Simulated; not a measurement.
# Sn2S2Ni3, r2SCAN: a self-consistent calculation at fixed positions

Program: an electronic-structure code (development build), plane waves with its own PAW datasets. The cell is strained, with displaced atoms. It was generated, and needn't be a real material.

## Input

Lengths are in Å, energies in eV and positions fractional. Keys for the starting density, mixing and convergence are left out.

```yaml
crystal:
  lattice:
    - [5.638655, -0.03297, -0.065182]
    - [2.732431, 4.80576, -0.006781]
    - [2.698054, 1.592639, 4.476971]
  atoms:
    - { symbol: Sn, position: [0.515316, 0.536395, 0.423439] }
    - { symbol: S, position: [0.211126, 0.228605, 0.186788] }
    - { symbol: S, position: [0.839378, 0.731557, 0.744788] }
    - { symbol: Sn, position: [0.026613, 0.942078, 0.010851] }
    - { symbol: Ni, position: [0.028277, 0.521873, 0.473679] }
    - { symbol: Ni, position: [0.511434, 0.022629, 0.466732] }
    - { symbol: Ni, position: [0.535483, 0.484572, 0.938461] }
kpoints:
  mp_grid: { grid: [4, 4, 4], shift: [0.5, 0.5, 0.5] }
magnetization:
  spin_polarized: false
scf:
  occupations: { method: fermi_dirac }
  lower_state_search: "off"
hamiltonian:
  pseudopotentials: { kind: paw }
  xc: r2scan
basis:
  ecutwfc: 500
```

## Result

- Free energy: -31426.2729 eV per cell, -4489.4676 eV per atom (its zero depends on the PAW datasets)
- Energy extrapolated to zero smearing: -31426.2175 eV per cell
- Valence electrons: 94
- k-points at the start of the run: 32
- Spin: not polarised

Electrons near each atom are the smooth valence density's integral over a sphere (radii in Å: Sn 1.40, S 1.32, Ni 1.38). The spheres may overlap, only waves up to 11 Å⁻¹ are summed, and the values aren't ionic charges.

| Atom | Electrons |
|---|---|
| Sn 1 | 12.13 |
| S 2 | 5.35 |
| S 3 | 5.75 |
| Sn 4 | 12.18 |
| Ni 5 | 18.28 |
| Ni 6 | 17.61 |
| Ni 7 | 17.74 |

Long-wave Fourier components of the smooth valence density, as the integral over the cell of the density times exp(-iG·r), in electrons:

| h k l | d, Å | Re | Im |
|---|---|---|---|
| 1 0 0 | 4.665 | -12.5 | 0.55 |
| 0 1 0 | 4.533 | -16.0 | 4.57 |
| 1 1 1 | 4.501 | 42.0 | 0.49 |
| 0 0 1 | 4.500 | -13.7 | -5.20 |
| 1 1 0 | 3.966 | -1.93 | 5.08 |
| 0 1 1 | 3.933 | -1.25 | -4.75 |
| 1 0 1 | 3.917 | -2.54 | 0.81 |
| 1 0 -1 | 2.823 | 7.63 | 1.76 |
| 1 -1 0 | 2.821 | 4.43 | -8.63 |
| 2 1 1 | 2.817 | 3.96 | -3.54 |
| 1 2 1 | 2.764 | 5.75 | 1.53 |
| 0 1 -1 | 2.758 | 4.52 | 2.12 |
| 1 1 2 | 2.732 | 0.91 | 11.0 |
| 2 1 0 | 2.423 | -12.2 | 9.84 |

This state isn't known to be the ground state. Spin polarisation was switched off, and a magnetic state may lie much lower.
